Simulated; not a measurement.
# Se8Ag4Dy4, r2SCAN: a self-consistent calculation at fixed positions

Program: an electronic-structure code (development build), plane waves with its own PAW datasets. The cell is a known structure type with other elements put in, then strained and with its atoms displaced. It was generated, and needn't be a real material.

## Input

Lengths are in Å, energies in eV and positions fractional. Keys for the starting density, mixing and convergence are left out.

```yaml
crystal:
  lattice:
    - [6.971562, 0.015103, -0.050452]
    - [0.030273, 13.922623, -0.01254]
    - [-0.030652, -0.003801, 4.275485]
  atoms:
    - { symbol: Se, position: [0.070632, 0.219797, 0.731835] }
    - { symbol: Se, position: [0.412266, 0.769767, 0.214046] }
    - { symbol: Se, position: [0.583564, 0.267965, 0.271271] }
    - { symbol: Se, position: [0.91629, 0.726238, 0.797527] }
    - { symbol: Ag, position: [0.291109, 0.381464, 0.024674] }
    - { symbol: Ag, position: [0.200366, 0.613203, 0.492828] }
    - { symbol: Ag, position: [0.794433, 0.122217, 0.017027] }
    - { symbol: Ag, position: [0.691863, 0.876454, 0.482602] }
    - { symbol: Se, position: [0.485755, 0.019553, 0.709848] }
    - { symbol: Se, position: [0.014831, 0.974442, 0.21454] }
    - { symbol: Se, position: [0.976592, 0.475077, 0.261451] }
    - { symbol: Se, position: [0.515132, 0.531654, 0.761833] }
    - { symbol: Dy, position: [0.286329, 0.135681, 0.240223] }
    - { symbol: Dy, position: [0.219936, 0.879623, 0.739408] }
    - { symbol: Dy, position: [0.784571, 0.373826, 0.758038] }
    - { symbol: Dy, position: [0.713312, 0.632078, 0.277961] }
kpoints:
  mp_grid: { grid: [3, 2, 4], shift: [0.5, 0.0, 0.0] }
magnetization:
  spin_polarized: false
scf:
  occupations: { method: fermi_dirac }
  lower_state_search: standard
hamiltonian:
  pseudopotentials: { kind: paw }
  xc: r2scan
basis:
  ecutwfc: 500
```

## Result

- Free energy: -116715.6623 eV per cell, -7294.7289 eV per atom (its zero depends on the PAW datasets)
- Energy extrapolated to zero smearing: -116715.1365 eV per cell
- Valence electrons: 284
- k-points at the start of the run: 14
- Spin: not polarised

Electrons near each atom are the smooth valence density's integral over a sphere (radii in Å: Se 1.40, Ag 1.40, Dy 1.40). The spheres may overlap, only waves up to 11 Å⁻¹ are summed, and the values aren't ionic charges.

| Atom | Electrons |
|---|---|
| Se 1 | 15.13 |
| Se 2 | 15.09 |
| Se 3 | 15.13 |
| Se 4 | 15.06 |
| Ag 5 | 17.88 |
| Ag 6 | 17.92 |
| Ag 7 | 17.95 |
| Ag 8 | 17.92 |
| Se 9 | 15.14 |
| Se 10 | 15.11 |
| Se 11 | 15.15 |
| Se 12 | 15.11 |
| Dy 13 | 17.72 |
| Dy 14 | 17.75 |
| Dy 15 | 17.71 |
| Dy 16 | 17.74 |

Long-wave Fourier components of the smooth valence density, as the integral over the cell of the density times exp(-iG·r), in electrons:

| h k l | d, Å | Re | Im |
|---|---|---|---|
| 0 1 0 | 13.922 | 0.05 | 0.20 |
| 1 0 0 | 6.971 | -0.79 | 1.10 |
| 0 2 0 | 6.961 | 1.20 | -2.66 |
| 1 1 0 | 6.244 | -1.74 | -12.2 |
| 1 -1 0 | 6.223 | -1.26 | -6.54 |
| 1 2 0 | 4.936 | 2.47 | -5.15 |
| 1 -2 0 | 4.915 | 0.46 | -1.45 |
| 0 3 0 | 4.641 | -3.10 | 4.95 |
| 0 0 1 | 4.275 | 1.06 | -6.44 |
| 0 1 -1 | 4.089 | 2.88 | -34.5 |
| 0 1 1 | 4.085 | -0.96 | -32.6 |
| 1 3 0 | 3.871 | 3.23 | 9.79 |
| 1 -3 0 | 3.855 | -4.85 | 16.2 |
| 1 0 -1 | 3.668 | 6.48 | -7.63 |

This state isn't known to be the ground state. Spin polarisation was switched off, and a magnetic state may lie much lower.
